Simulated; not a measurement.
# Se4Al2Mg, LC-ωPBE: a self-consistent calculation at fixed positions

Program: an electronic-structure code (development build), plane waves with its own PAW datasets. The cell is a known structure type with other elements put in, at an estimated volume. It was generated, and needn't be a real material. It carries a charge of -2 e.

## Input

Lengths are in Å, energies in eV and positions fractional. Keys for the starting density, mixing and convergence are left out.

```yaml
crystal:
  lattice:
    - [0.0, 5.647097, 0.0]
    - [5.647097, 0.0, 0.0]
    - [2.823549, 2.823549, -5.247172]
  atoms:
    - { symbol: Se, position: [0.405, 0.405, 0.73] }
    - { symbol: Se, position: [0.595, 0.135, 0.27] }
    - { symbol: Se, position: [0.865, 0.865, 0.73] }
    - { symbol: Se, position: [0.135, 0.595, 0.27] }
    - { symbol: Al, position: [0.75, 0.25, 0.5] }
    - { symbol: Al, position: [0.5, 0.5, 0.0] }
    - { symbol: Mg, position: [0.0, 0.0, 0.0] }
kpoints:
  mp_grid: { grid: [2, 2, 2], shift: [0, 0, 0] }
magnetization:
  spin_polarized: false
scf:
  occupations: { method: fermi_dirac, width: 0.024 }
hamiltonian:
  pseudopotentials: { kind: paw }
  xc: lc_wpbe
total_charge: -2
basis:
  ecutwfc: 420
```

## Result

The hybrid ran on the mesh above. Its free energy and density were then corrected to a 4×4×4 mesh, by adding the change that a PBE run showed between the two meshes.

- Free energy: -24870.0555 eV per cell, -3552.8651 eV per atom (its zero depends on the PAW datasets)
- Valence electrons: 82
- k-points at the start of the run: 4
- Spin: not polarised

Electrons near each atom are the smooth valence density's integral over a sphere (radii in Å: Se 1.40, Al 1.40, Mg 1.40). The spheres may overlap, only waves up to 11 Å⁻¹ are summed, and the values aren't ionic charges.

| Atom | Electrons |
|---|---|
| Se 1 | 15.36 |
| Se 2 | 15.36 |
| Se 3 | 15.36 |
| Se 4 | 15.36 |
| Al 5 | 2.54 |
| Al 6 | 2.66 |
| Mg 7 | 9.12 |

Long-wave Fourier components of the smooth valence density, as the integral over the cell of the density times exp(-iG·r), in electrons:

| h k l | d, Å | Re | Im |
|---|---|---|---|
| 0 0 1 | 5.247 | 1.57 | 0.00 |
| 0 1 0 | 4.973 | 2.33 | -1.55 |
| 0 1 1 | 4.973 | 2.33 | 1.55 |
| 1 0 0 | 4.973 | 2.33 | 1.55 |
| 1 0 1 | 4.973 | 2.33 | -1.55 |
| 1 1 1 | 3.993 | 8.72 | 0.00 |
| 1 -1 0 | 3.993 | 8.72 | 0.00 |
| 1 1 0 | 3.178 | 8.30 | 44.2 |
| 1 -1 1 | 3.178 | 8.30 | 44.2 |
| 1 -1 -1 | 3.178 | 8.30 | -44.2 |
| 1 1 2 | 3.178 | 8.30 | -44.2 |
| 0 1 2 | 2.974 | 11.1 | -0.30 |
| 0 1 -1 | 2.974 | 11.1 | 0.30 |
| 1 0 2 | 2.974 | 11.1 | 0.30 |

This state isn't known to be the ground state.
